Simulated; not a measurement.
# Gd3Pd3Cd3, PBE: a self-consistent calculation at fixed positions

Program: an electronic-structure code (development build), plane waves with its own PAW datasets. The cell is strained, with displaced atoms. It was generated, and needn't be a real material.

## Input

Lengths are in Å, energies in eV and positions fractional. Keys for the starting density, mixing and convergence are left out.

```yaml
crystal:
  lattice:
    - [3.669407, 6.54352, -0.198098]
    - [-4.115119, 6.800852, -0.190743]
    - [-0.0038, -0.116003, 3.966765]
  atoms:
    - { symbol: Gd, position: [0.580352, 0.40569, 0.02467] }
    - { symbol: Gd, position: [0.388108, 0.996513, 0.954035] }
    - { symbol: Gd, position: [0.014969, 0.62104, 0.970434] }
    - { symbol: Pd, position: [0.004621, 0.996203, 0.957709] }
    - { symbol: Pd, position: [0.691435, 0.649422, 0.504243] }
    - { symbol: Pd, position: [0.350168, 0.352923, 0.495335] }
    - { symbol: Cd, position: [0.214736, 0.771402, 0.529471] }
    - { symbol: Cd, position: [0.740163, 0.046594, 0.556418] }
    - { symbol: Cd, position: [0.998141, 0.260127, 0.478775] }
kpoints:
  mp_grid: { grid: [3, 3, 5], shift: [0.0, 0.5, 0.0] }
magnetization:
  spin_polarized: false
scf:
  occupations: { method: fermi_dirac }
  lower_state_search: "off"
hamiltonian:
  pseudopotentials: { kind: paw }
  xc: pbe
basis:
  ecutwfc: 420
```

## Result

- Free energy: -73661.7485 eV per cell, -8184.6387 eV per atom (its zero depends on the PAW datasets)
- Energy extrapolated to zero smearing: -73660.4139 eV per cell
- Valence electrons: 168
- k-points at the start of the run: 23
- Spin: not polarised

Electrons near each atom are the smooth valence density's integral over a sphere (radii in Å: Gd 1.40, Pd 1.40, Cd 1.40). The spheres may overlap, only waves up to 11 Å⁻¹ are summed, and the values aren't ionic charges.

| Atom | Electrons |
|---|---|
| Gd 1 | 15.88 |
| Gd 2 | 15.80 |
| Gd 3 | 15.86 |
| Pd 4 | 17.60 |
| Pd 5 | 17.22 |
| Pd 6 | 17.33 |
| Cd 7 | 19.00 |
| Cd 8 | 18.98 |
| Cd 9 | 18.80 |

Long-wave Fourier components of the smooth valence density, as its integral over the cell times exp(-iG·r), in electrons:

| h k l | d, Å | Re | Im |
|---|---|---|---|
| 0 1 0 | 6.914 | 6.83 | -2.45 |
| 1 1 0 | 6.653 | 17.8 | 5.77 |
| 1 0 0 | 6.524 | 11.8 | -1.83 |
| 1 2 0 | 3.967 | 14.0 | -2.15 |
| 0 0 1 | 3.962 | -22.7 | 14.0 |
| 1 -1 0 | 3.886 | 5.70 | -6.49 |
| 2 1 0 | 3.746 | 11.8 | -7.69 |
| 1 1 -1 | 3.495 | 7.84 | -0.99 |
| 0 1 -1 | 3.477 | 13.5 | -6.00 |
| 0 2 0 | 3.457 | 5.70 | -1.97 |
| 1 0 -1 | 3.437 | 0.36 | -7.59 |
| 0 1 1 | 3.399 | 0.58 | 18.0 |
| 1 0 1 | 3.338 | 0.86 | -1.50 |
| 2 2 0 | 3.326 | -5.11 | 16.8 |

This state isn't known to be the ground state.
